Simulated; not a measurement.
# CH4, r2SCAN: a self-consistent calculation at fixed positions

Program: an electronic-structure code (development build), plane waves with its own PAW datasets. The system is an isolated atom, molecule or cluster in a periodic box.

## Input

Lengths are in Å, energies in eV and positions fractional. Keys for the starting density, mixing and convergence are left out.

```yaml
crystal:
  lattice:
    - [13.29368, 0.0, 0.0]
    - [0.0, 13.187902, 0.0]
    - [0.0, 0.0, 13.2492]
  atoms:
    - { symbol: C, position: [0.505098889, 0.506985464, 0.497473243] }
    - { symbol: H, position: [0.444385743, 0.546891345, 0.521144002] }
    - { symbol: H, position: [0.483786816, 0.447950079, 0.445877597] }
    - { symbol: H, position: [0.547478669, 0.473011295, 0.554122403] }
    - { symbol: H, position: [0.555614257, 0.552049921, 0.451413248] }
kpoints:
  mp_grid: { grid: [1, 1, 1], shift: [0.0, 0.0, 0.0] }
magnetization:
  spin_polarized: false
scf:
  occupations: { method: fermi_dirac }
  lower_state_search: "off"
hamiltonian:
  pseudopotentials: { kind: paw }
  xc: r2scan
basis:
  ecutwfc: 500
```

## Result

- Free energy: -316.4978 eV per cell, -63.2996 eV per atom (its zero depends on the PAW datasets)
- Energy extrapolated to zero smearing: -316.4978 eV per cell
- Valence electrons: 8
- k-points at the start of the run: 1
- Spin: not polarised

Electrons near each atom are the smooth valence density's integral over a sphere (radii in Å: C 1.06, H 0.66). The spheres may overlap, only waves up to 11 Å⁻¹ are summed, and the values aren't ionic charges.

| Atom | Electrons |
|---|---|
| C 1 | 4.78 |
| H 2 | 0.97 |
| H 3 | 0.90 |
| H 4 | 0.94 |
| H 5 | 0.88 |

Long-wave Fourier components of the smooth valence density, as its integral over the cell times exp(-iG·r), in electrons:

| h k l | d, Å | Re | Im |
|---|---|---|---|
| 1 0 0 | 13.294 | -7.64 | 0.31 |
| 0 0 1 | 13.249 | -7.64 | -0.22 |
| 0 1 0 | 13.188 | -7.64 | 0.29 |
| 1 0 1 | 9.384 | 7.33 | -0.06 |
| 1 0 -1 | 9.384 | 7.30 | -0.50 |
| 1 1 0 | 9.362 | 7.30 | -0.56 |
| 1 -1 0 | 9.362 | 7.32 | -0.04 |
| 0 1 1 | 9.347 | 7.32 | -0.10 |
| 0 1 -1 | 9.347 | 7.30 | -0.49 |
| 1 1 1 | 7.646 | -7.00 | 0.40 |
| 1 1 -1 | 7.646 | -6.97 | 0.67 |
| 1 -1 1 | 7.646 | -7.00 | -0.24 |
| 1 -1 -1 | 7.646 | -6.99 | 0.27 |
| 2 0 0 | 6.647 | 6.67 | -0.56 |

This state isn't known to be the ground state.
